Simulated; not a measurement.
# Br2Mn2Ge8, PBE: a self-consistent calculation at fixed positions

Program: an electronic-structure code (development build), plane waves with its own PAW datasets. The cell is a known structure type with other elements put in, then strained and with its atoms displaced. It was generated, and needn't be a real material.

## Input

Lengths are in Å, energies in eV and positions fractional. Keys for the starting density, mixing and convergence are left out.

```yaml
crystal:
  lattice:
    - [6.492227, -0.038696, -0.059718]
    - [-0.033002, 5.534222, 0.073153]
    - [-2.074858, 0.093742, 6.15417]
  atoms:
    - { symbol: Br, position: [0.498334, 0.498072, 0.995011] }
    - { symbol: Br, position: [0.502139, 0.995571, 0.50393] }
    - { symbol: Mn, position: [0.999888, 0.498693, 0.493428] }
    - { symbol: Mn, position: [0.006788, 3.8e-05, 0.997436] }
    - { symbol: Ge, position: [0.873917, 0.762507, 0.658343] }
    - { symbol: Ge, position: [0.134808, 0.267858, 0.837038] }
    - { symbol: Ge, position: [0.122025, 0.229615, 0.330401] }
    - { symbol: Ge, position: [0.871704, 0.728561, 0.161451] }
    - { symbol: Ge, position: [0.309723, 0.652948, 0.621479] }
    - { symbol: Ge, position: [0.699208, 0.15492, 0.89329] }
    - { symbol: Ge, position: [0.693763, 0.343661, 0.38937] }
    - { symbol: Ge, position: [0.295883, 0.846322, 0.102547] }
kpoints:
  mp_grid: { grid: [3, 3, 3], shift: [0.0, 0.0, 0.0] }
magnetization:
  spin_polarized: false
scf:
  occupations: { method: fermi_dirac }
  lower_state_search: "off"
hamiltonian:
  pseudopotentials: { kind: paw }
  xc: pbe
basis:
  ecutwfc: 420
```

## Result

- Free energy: -47713.8202 eV per cell, -3976.1517 eV per atom (its zero depends on the PAW datasets)
- Energy extrapolated to zero smearing: -47713.7157 eV per cell
- Valence electrons: 156
- k-points at the start of the run: 14
- Spin: not polarised

Electrons near each atom are the smooth valence density's integral over a sphere (radii in Å: Br 1.40, Mn 1.40, Ge 1.40). The spheres may overlap, only waves up to 11 Å⁻¹ are summed, and the values aren't ionic charges.

| Atom | Electrons |
|---|---|
| Br 1 | 6.42 |
| Br 2 | 6.36 |
| Mn 3 | 16.04 |
| Mn 4 | 16.25 |
| Ge 5 | 13.05 |
| Ge 6 | 13.17 |
| Ge 7 | 13.08 |
| Ge 8 | 13.11 |
| Ge 9 | 13.23 |
| Ge 10 | 13.17 |
| Ge 11 | 13.21 |
| Ge 12 | 13.36 |

Long-wave Fourier components of the smooth valence density, as its integral over the cell times exp(-iG·r), in electrons:

| h k l | d, Å | Re | Im |
|---|---|---|---|
| 0 0 1 | 6.133 | 1.41 | 0.46 |
| 1 0 0 | 6.133 | 34.7 | -0.70 |
| 0 1 0 | 5.532 | -0.43 | -0.21 |
| 1 0 -1 | 5.290 | -1.09 | -0.23 |
| 0 1 1 | 4.163 | 32.1 | -0.05 |
| 1 -1 0 | 4.114 | -2.47 | -1.08 |
| 1 1 0 | 4.102 | 3.43 | -0.82 |
| 0 1 -1 | 4.055 | 34.2 | -0.08 |
| 1 -1 -1 | 3.873 | 41.7 | -1.12 |
| 1 1 -1 | 3.777 | 41.7 | -1.11 |
| 1 0 1 | 3.763 | 1.77 | -3.82 |
| 1 0 -2 | 3.194 | 12.2 | 0.83 |
| 2 0 -1 | 3.194 | -0.81 | -0.18 |
| 1 1 1 | 3.133 | 4.99 | 0.47 |

This state isn't known to be the ground state.
